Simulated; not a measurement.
# NBa2H, HSE06: a self-consistent calculation at fixed positions

Program: an electronic-structure code (development build), plane waves with its own PAW datasets. The cell matches entry 4030485 of the Crystallography Open Database, at 0.991 times its volume per atom.

## Input

Lengths are in Å, energies in eV and positions fractional. Keys for the starting density, mixing and convergence are left out.

```yaml
crystal:
  lattice:
    - [4.013542, 0.0, 0.0]
    - [-2.006771, 3.475831, 0.0]
    - [0.0, -2.317217, 6.809862]
  atoms:
    - { symbol: "N", position: [0.5, 0.0, 0.5] }
    - { symbol: Ba, position: [0.24004, 0.48008, 0.72012] }
    - { symbol: Ba, position: [0.75996, 0.51992, 0.27988] }
    - { symbol: H, position: [0.0, 0.0, 0.0] }
kpoints:
  mp_grid: { grid: [3, 3, 2], shift: [0, 0, 0] }
magnetization:
  spin_polarized: false
scf:
  occupations: { method: fermi_dirac }
hamiltonian:
  pseudopotentials: { kind: paw }
  xc: hse06
basis:
  ecutwfc: 420
```

## Result

The hybrid ran on the mesh above. Its free energy and density were then corrected to a 5×6×3 mesh, by adding the change that a PBE run showed between the two meshes.

- Free energy: -12310.4754 eV per cell, -3077.6188 eV per atom (its zero depends on the PAW datasets)
- Valence electrons: 26
- k-points at the start of the run: 8
- Spin: not polarised

Electrons near each atom are the smooth valence density's integral over a sphere (radii in Å: N 1.02, Ba 1.40, H 0.66). The spheres may overlap, only waves up to 11 Å⁻¹ are summed, and the values aren't ionic charges.

| Atom | Electrons |
|---|---|
| N 1 | 4.68 |
| Ba 2 | 7.41 |
| Ba 3 | 7.41 |
| H 4 | 0.61 |

Long-wave Fourier components of the smooth valence density, as its integral over the cell times exp(-iG·r), in electrons:

| h k l | d, Å | Re | Im |
|---|---|---|---|
| 0 0 1 | 6.810 | -6.91 | 0.00 |
| 0 1 -1 | 3.427 | -2.58 | 0.00 |
| 1 0 0 | 3.427 | -2.58 | 0.00 |
| 1 -1 0 | 3.427 | -2.58 | 0.00 |
| 0 0 2 | 3.405 | -3.05 | 0.00 |
| 0 1 0 | 3.291 | -3.25 | 0.00 |
| 1 0 -1 | 3.291 | -3.25 | 0.00 |
| 1 -1 1 | 3.291 | -3.25 | 0.00 |
| 1 0 1 | 2.873 | 10.5 | 0.00 |
| 1 -1 -1 | 2.873 | 10.5 | 0.00 |
| 0 1 -2 | 2.873 | 10.5 | 0.00 |
| 0 1 1 | 2.647 | -0.81 | 0.00 |
| 1 0 -2 | 2.647 | -0.81 | 0.00 |
| 1 -1 2 | 2.647 | -0.81 | 0.00 |

This state isn't known to be the ground state.
